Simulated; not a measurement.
# Ag2S4Fe2, r2SCAN +U: a self-consistent calculation at fixed positions

Program: an electronic-structure code (development build), plane waves with its own PAW datasets. The cell is strained, with displaced atoms. It was generated, and needn't be a real material.

## Input

Lengths are in Å, energies in eV and positions fractional. Keys for the starting density, mixing and convergence are left out.

```yaml
crystal:
  lattice:
    - [-0.005822, 5.771337, 0.037251]
    - [5.809967, -0.005822, 0.023392]
    - [2.880788, 2.848863, -5.236264]
  atoms:
    - { symbol: Ag, position: [0.999385, 0.995957, 0.98956] }
    - { symbol: Ag, position: [0.741435, 0.259891, 0.487438] }
    - { symbol: S, position: [0.384249, 0.421758, 0.739585] }
    - { symbol: S, position: [0.588504, 0.134931, 0.25202] }
    - { symbol: S, position: [0.873708, 0.83203, 0.750756] }
    - { symbol: S, position: [0.158585, 0.614794, 0.254288] }
    - { symbol: Fe, position: [0.499402, 0.49536, 0.992272] }
    - { symbol: Fe, position: [0.240848, 0.747707, 0.507719] }
kpoints:
  mp_grid: { grid: [4, 4, 4], shift: [0.0, 0.5, 0.5] }
magnetization:
  spin_polarized: true
scf:
  occupations: { method: cold, width: 0.2073 }
hamiltonian:
  pseudopotentials: { kind: paw }
  xc: r2scan
  hubbard:
    projectors: all-electron-ortho-atomic
    sites: [{ species: Fe, l: d, u_eff: 1.5 }]
basis:
  ecutwfc: 500
```

## Result

- Free energy: -27804.7390 eV per cell, -3475.5924 eV per atom (its zero depends on the PAW datasets)
- Energy extrapolated to zero smearing: -27804.7390 eV per cell
- Valence electrons: 94
- k-points at the start of the run: 32
- Spin: collinear
- Total spin moment of the cell: about 0.0 μB

Electrons near each atom are the smooth valence density's integral over a sphere (radii in Å: Ag 1.40, S 1.32, Fe 1.40). The spheres may overlap, only waves up to 11 Å⁻¹ are summed, and the values aren't ionic charges. The spin moments are the program's own, from other spheres that don't overlap.

| Atom | Electrons | Spin moment, μB |
|---|---|---|
| Ag 1 | 17.97 | 0.00 |
| Ag 2 | 18.05 | 0.00 |
| S 3 | 5.46 | -0.01 |
| S 4 | 5.42 | -0.01 |
| S 5 | 5.44 | 0.01 |
| S 6 | 5.39 | 0.01 |
| Fe 7 | 15.39 | -3.59 |
| Fe 8 | 15.33 | 3.62 |

Long-wave Fourier components of the smooth valence density, as its integral over the cell times exp(-iG·r), in electrons:

| h k l | d, Å | Re | Im |
|---|---|---|---|
| 0 0 1 | 5.266 | -0.44 | 1.10 |
| 0 1 0 | 5.105 | -0.95 | -1.00 |
| 1 0 0 | 5.089 | 0.77 | 1.26 |
| 0 1 1 | 5.070 | -0.22 | 1.63 |
| 1 0 1 | 5.034 | 3.02 | -0.41 |
| 1 -1 0 | 4.099 | 0.19 | -3.12 |
| 1 1 1 | 4.090 | 0.15 | 1.08 |
| 1 1 0 | 3.254 | 50.2 | 13.1 |
| 1 -1 -1 | 3.240 | 49.7 | -12.0 |
| 1 -1 1 | 3.229 | 49.5 | 14.7 |
| 1 1 2 | 3.207 | 49.2 | -6.13 |
| 1 0 -1 | 3.017 | 1.02 | -2.35 |
| 0 1 -1 | 3.016 | 5.47 | 1.93 |
| 0 1 2 | 2.994 | 4.57 | -1.47 |

This state isn't known to be the ground state.
